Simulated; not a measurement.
# LaSe6Ba2Ru, r2SCAN +U: a self-consistent calculation at fixed positions

Program: an electronic-structure code (development build), plane waves with its own PAW datasets. The cell is a known structure type with other elements put in, then strained and with its atoms displaced. It was generated, and needn't be a real material.

## Input

Lengths are in Å, energies in eV and positions fractional. Keys for the starting density, mixing and convergence are left out.

```yaml
crystal:
  lattice:
    - [3.56801, 3.533134, 5.132058]
    - [3.757406, -3.820199, 5.223775]
    - [7.359068, -0.184645, 0.019067]
  atoms:
    - { symbol: La, position: [0.523342, 0.490287, 0.998566] }
    - { symbol: Se, position: [0.188885, 0.766157, 0.268712] }
    - { symbol: Se, position: [0.781957, 0.239025, 0.721293] }
    - { symbol: Se, position: [0.827778, 0.234074, 0.224515] }
    - { symbol: Se, position: [0.193375, 0.773545, 0.764627] }
    - { symbol: Ba, position: [0.754638, 0.727206, 0.275127] }
    - { symbol: Ba, position: [0.250241, 0.268265, 0.741983] }
    - { symbol: Ru, position: [0.984045, 0.008344, 0.503168] }
    - { symbol: Se, position: [0.240091, 0.191585, 0.285891] }
    - { symbol: Se, position: [0.730853, 0.808473, 0.726775] }
kpoints:
  mp_grid: { grid: [3, 3, 3], shift: [0.0, 0.0, 0.0] }
magnetization:
  spin_polarized: true
scf:
  occupations: { method: fermi_dirac }
hamiltonian:
  pseudopotentials: { kind: paw }
  xc: r2scan
  hubbard:
    projectors: all-electron-ortho-atomic
    sites: [{ species: Ru, l: d, u_eff: 2.2 }]
    double_counting: amf
basis:
  ecutwfc: 500
```

## Result

- Free energy: -56966.3611 eV per cell, -5696.6361 eV per atom (its zero depends on the PAW datasets)
- Energy extrapolated to zero smearing: -56966.2814 eV per cell
- Valence electrons: 143
- k-points at the start of the run: 14
- Spin: collinear
- Total spin moment of the cell: about 2.4 μB

Electrons near each atom are the smooth valence density's integral over a sphere (radii in Å: La 1.40, Se 1.40, Ba 1.40, Ru 1.40). The spheres may overlap, only waves up to 11 Å⁻¹ are summed, and the values aren't ionic charges. The spin moments are the program's own, from other spheres that don't overlap.

| Atom | Electrons | Spin moment, μB |
|---|---|---|
| La 1 | 8.31 | 0.01 |
| Se 2 | 15.11 | 0.06 |
| Se 3 | 15.20 | 0.06 |
| Se 4 | 15.35 | 0.09 |
| Se 5 | 15.15 | 0.12 |
| Ba 6 | 7.29 | 0.01 |
| Ba 7 | 7.29 | 0.01 |
| Ru 8 | 15.59 | 0.99 |
| Se 9 | 15.21 | 0.13 |
| Se 10 | 15.23 | 0.10 |

Eigenvalues of the Hubbard occupation matrices (spin up; spin down):

- Ru 8 4d: 0.57 0.59 0.97 0.98 0.98; 0.39 0.45 0.58 0.60 0.91

Long-wave Fourier components of the smooth valence density, as its integral over the cell times exp(-iG·r), in electrons:

| h k l | d, Å | Re | Im |
|---|---|---|---|
| 0 1 0 | 6.051 | 20.2 | -1.31 |
| 0 0 1 | 5.995 | -13.1 | 0.66 |
| 1 1 1 | 5.986 | -13.4 | -0.78 |
| 1 0 0 | 5.925 | 25.1 | 2.45 |
| 0 1 1 | 5.333 | -35.0 | 1.13 |
| 1 1 0 | 5.167 | 35.2 | -2.73 |
| 1 0 1 | 5.069 | -35.4 | -6.56 |
| 1 2 1 | 3.740 | -4.46 | 6.06 |
| 1 0 -1 | 3.684 | -0.18 | 5.80 |
| 1 1 2 | 3.676 | 1.32 | -3.85 |
| 1 -1 0 | 3.672 | 4.12 | 0.80 |
| 0 1 -1 | 3.649 | -4.43 | 0.02 |
| 2 1 1 | 3.589 | -3.34 | -3.12 |
| 0 2 1 | 3.209 | -19.9 | 2.49 |

This state isn't known to be the ground state.
